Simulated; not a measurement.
# Sb3Os2, PBE: a self-consistent calculation at fixed positions

Program: an electronic-structure code (development build), plane waves with its own PAW datasets. The cell is a crystal's, with a point defect. It was generated, and needn't be a real material.

## Input

Lengths are in Å, energies in eV and positions fractional. Keys for the starting density, mixing and convergence are left out.

```yaml
crystal:
  lattice:
    - [5.872505, 0.019261, -0.018236]
    - [0.021675, 6.770643, -0.173182]
    - [-0.009859, -0.083194, 3.301488]
  atoms:
    - { symbol: Sb, position: [0.164348, 0.367015, 0.026015] }
    - { symbol: Sb, position: [0.846588, 0.654604, 0.996347] }
    - { symbol: Sb, position: [0.762243, 0.087766, 0.379787] }
    - { symbol: Os, position: [0.040712, 0.990195, 0.969117] }
    - { symbol: Os, position: [0.533998, 0.524307, 0.448211] }
kpoints:
  mp_grid: { grid: [3, 3, 6], shift: [0.5, 0.5, 0.5] }
magnetization:
  spin_polarized: false
scf:
  occupations: { method: fermi_dirac }
  lower_state_search: "off"
hamiltonian:
  pseudopotentials: { kind: paw }
  xc: pbe
basis:
  ecutwfc: 420
```

## Result

- Free energy: -42216.4656 eV per cell, -8443.2931 eV per atom (its zero depends on the PAW datasets)
- Energy extrapolated to zero smearing: -42216.3802 eV per cell
- Valence electrons: 77
- k-points at the start of the run: 27
- Spin: not polarised

Electrons near each atom are the smooth valence density's integral over a sphere (radii in Å: Sb 1.40, Os 1.40). The spheres may overlap, only waves up to 11 Å⁻¹ are summed, and the values aren't ionic charges.

| Atom | Electrons |
|---|---|
| Sb 1 | 13.18 |
| Sb 2 | 13.38 |
| Sb 3 | 13.47 |
| Os 4 | 15.16 |
| Os 5 | 14.59 |

Long-wave Fourier components of the smooth valence density, as its integral over the cell times exp(-iG·r), in electrons:

| h k l | d, Å | Re | Im |
|---|---|---|---|
| 0 1 0 | 6.764 | -4.92 | -2.77 |
| 1 0 0 | 5.872 | 14.6 | 11.7 |
| 1 1 0 | 4.448 | 7.55 | 4.83 |
| 1 -1 0 | 4.421 | 26.0 | 5.80 |
| 0 2 0 | 3.382 | 19.6 | -9.95 |
| 0 0 1 | 3.298 | 12.4 | -9.19 |
| 0 1 -1 | 3.026 | 5.17 | 3.14 |
| 1 2 0 | 2.939 | 21.1 | 4.61 |
| 2 0 0 | 2.936 | 0.25 | -6.09 |
| 1 -2 0 | 2.923 | -24.0 | -1.01 |
| 0 1 1 | 2.907 | -3.06 | 3.60 |
| 1 0 -1 | 2.883 | 19.8 | -13.6 |
| 1 0 1 | 2.869 | 30.5 | -6.92 |
| 2 1 0 | 2.700 | -12.7 | 7.38 |

This state isn't known to be the ground state.
